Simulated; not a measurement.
# Se4Sr4F4, PBE: a self-consistent calculation at fixed positions

Program: an electronic-structure code (development build), plane waves with its own PAW datasets. The cell is a known structure type with other elements put in, then strained and with its atoms displaced. It was generated, and needn't be a real material.

## Input

Lengths are in Å, energies in eV and positions fractional. Keys for the starting density, mixing and convergence are left out.

```yaml
crystal:
  lattice:
    - [10.141822, -0.048554, 0.129546]
    - [-0.030929, 6.529604, -0.235885]
    - [0.053324, -0.152425, 4.188951]
  atoms:
    - { symbol: Se, position: [0.433753, 0.257045, 0.258798] }
    - { symbol: Se, position: [0.593847, 0.720174, 0.705335] }
    - { symbol: Se, position: [0.899236, 0.258315, 0.249452] }
    - { symbol: Se, position: [0.090432, 0.71972, 0.733969] }
    - { symbol: Sr, position: [0.179116, 0.032895, 0.285498] }
    - { symbol: Sr, position: [0.829333, 0.931007, 0.722509] }
    - { symbol: Sr, position: [0.697796, 0.45861, 0.262554] }
    - { symbol: Sr, position: [0.323857, 0.553021, 0.685334] }
    - { symbol: F, position: [0.481112, 0.09532, 0.803932] }
    - { symbol: F, position: [0.538135, 0.907662, 0.271459] }
    - { symbol: F, position: [0.972487, 0.404877, 0.711227] }
    - { symbol: F, position: [0.049989, 0.605603, 0.241574] }
kpoints:
  mp_grid: { grid: [2, 3, 4], shift: [0.0, 0.0, 0.0] }
magnetization:
  spin_polarized: false
scf:
  occupations: { method: fermi_dirac }
  lower_state_search: "off"
hamiltonian:
  pseudopotentials: { kind: paw }
  xc: pbe
basis:
  ecutwfc: 420
```

## Result

- Free energy: -39287.7045 eV per cell, -3273.9754 eV per atom (its zero depends on the PAW datasets)
- Energy extrapolated to zero smearing: -39287.5495 eV per cell
- Valence electrons: 132
- k-points at the start of the run: 14
- Spin: not polarised

Electrons near each atom are the smooth valence density's integral over a sphere (radii in Å: Se 1.40, Sr 1.40, F 0.96). The spheres may overlap, only waves up to 11 Å⁻¹ are summed, and the values aren't ionic charges.

| Atom | Electrons |
|---|---|
| Se 1 | 14.96 |
| Se 2 | 15.09 |
| Se 3 | 15.13 |
| Se 4 | 15.09 |
| Sr 5 | 8.04 |
| Sr 6 | 8.10 |
| Sr 7 | 8.35 |
| Sr 8 | 8.18 |
| F 9 | 6.58 |
| F 10 | 6.58 |
| F 11 | 6.62 |
| F 12 | 6.62 |

Long-wave Fourier components of the smooth valence density, as its integral over the cell times exp(-iG·r), in electrons:

| h k l | d, Å | Re | Im |
|---|---|---|---|
| 1 0 0 | 10.139 | -0.50 | 3.41 |
| 0 1 0 | 6.516 | -6.85 | 2.04 |
| 1 -1 0 | 5.502 | -12.0 | -2.37 |
| 1 1 0 | 5.462 | -6.17 | 2.24 |
| 2 0 0 | 5.069 | 29.8 | -3.26 |
| 0 0 1 | 4.180 | -11.0 | -1.42 |
| 2 -1 0 | 4.017 | -45.2 | 5.75 |
| 2 1 0 | 3.986 | 44.6 | -1.13 |
| 1 0 1 | 3.899 | 2.24 | 2.00 |
| 1 0 -1 | 3.831 | -1.37 | -1.61 |
| 0 1 -1 | 3.640 | 44.6 | -1.75 |
| 1 -1 1 | 3.455 | -18.5 | -0.92 |
| 0 1 1 | 3.408 | -36.7 | -8.37 |
| 1 1 -1 | 3.397 | 12.0 | 5.57 |

This state isn't known to be the ground state.
